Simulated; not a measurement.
# Tb2Ru4, PBEsol +U with spin-orbit coupling: a self-consistent calculation at fixed positions

Program: an electronic-structure code (development build), plane waves with its own PAW datasets. The cell is a known structure type with other elements put in, at an estimated volume. It was generated, and needn't be a real material.

## Input

Lengths are in Å, energies in eV and positions fractional. Keys for the starting density, mixing and convergence are left out.

```yaml
crystal:
  lattice:
    - [0.0, 3.873105, 3.873105]
    - [3.873105, 0.0, 3.873105]
    - [3.873105, 3.873105, 0.0]
  atoms:
    - { symbol: Tb, position: [0.0, 0.0, 0.0] }
    - { symbol: Tb, position: [0.25, 0.25, 0.25] }
    - { symbol: Ru, position: [0.625, 0.625, 0.625] }
    - { symbol: Ru, position: [0.125, 0.625, 0.625] }
    - { symbol: Ru, position: [0.625, 0.625, 0.125] }
    - { symbol: Ru, position: [0.625, 0.125, 0.625] }
kpoints:
  mp_grid: { grid: [4, 4, 4], shift: [0.0, 0.0, 0.0] }
magnetization:
  noncollinear: true
  spin_orbit: true
scf:
  occupations: { method: gaussian, width: 0.036 }
hamiltonian:
  pseudopotentials: { kind: paw_fr }
  xc: pbesol
  hubbard:
    projectors: all-electron-ortho-atomic
    sites: [{ species: Ru, l: d, u_eff: 6.49 }]
basis:
  ecutwfc: 420
```

## Result

- Free energy: -42937.7039 eV per cell, -7156.2840 eV per atom (its zero depends on the PAW datasets)
- Energy extrapolated to zero smearing: -42937.6786 eV per cell
- Valence electrons: 102
- k-points at the start of the run: 36 (the crystal's symmetry wasn't imposed)
- Spin: spinor wavefunctions, with every site's spin moment under 0.01 μB

Electrons near each atom are the smooth valence density's integral over a sphere (radii in Å: Tb 1.40, Ru 1.40). The spheres may overlap, only waves up to 11 Å⁻¹ are summed, and the values aren't ionic charges.

| Atom | Electrons |
|---|---|
| Tb 1 | 16.83 |
| Tb 2 | 16.83 |
| Ru 3 | 15.15 |
| Ru 4 | 15.15 |
| Ru 5 | 15.15 |
| Ru 6 | 15.15 |

Eigenvalues of the Hubbard occupation matrices (spin and orbital together):

- Ru 3 4d: 0.12 0.12 0.85 0.85 0.88 0.88 0.91 0.91 0.92 0.92
- Ru 4 4d: 0.12 0.12 0.85 0.85 0.88 0.88 0.91 0.91 0.92 0.92
- Ru 5 4d: 0.11 0.11 0.85 0.85 0.90 0.90 0.90 0.90 0.91 0.91
- Ru 6 4d: 0.12 0.12 0.85 0.85 0.88 0.88 0.91 0.91 0.92 0.92

Long-wave Fourier components of the smooth valence density, as the integral over the cell of the density times exp(-iG·r), in electrons:

| h k l | d, Å | Re | Im |
|---|---|---|---|
| 0 0 1 | 4.472 | -3.17 | 3.17 |
| 0 1 0 | 4.472 | -3.18 | 3.18 |
| 1 0 0 | 4.472 | -3.18 | 3.18 |
| 1 1 1 | 4.472 | -3.18 | -3.18 |
| 0 1 -1 | 2.739 | 21.4 | 0.00 |
| 1 0 -1 | 2.739 | 21.4 | 0.00 |
| 1 1 2 | 2.739 | 21.4 | 0.00 |
| 1 2 1 | 2.739 | 21.4 | 0.00 |
| 1 -1 0 | 2.739 | 21.4 | 0.00 |
| 2 1 1 | 2.739 | 21.4 | 0.00 |
| 1 1 -1 | 2.336 | 19.7 | -19.7 |
| 1 2 0 | 2.336 | 19.7 | 19.7 |
| 1 2 2 | 2.336 | 19.7 | -19.7 |
| 2 1 0 | 2.336 | 19.7 | 19.7 |

This state isn't known to be the ground state. An open f shell has many self-consistent states, and a run often ends in a higher one.
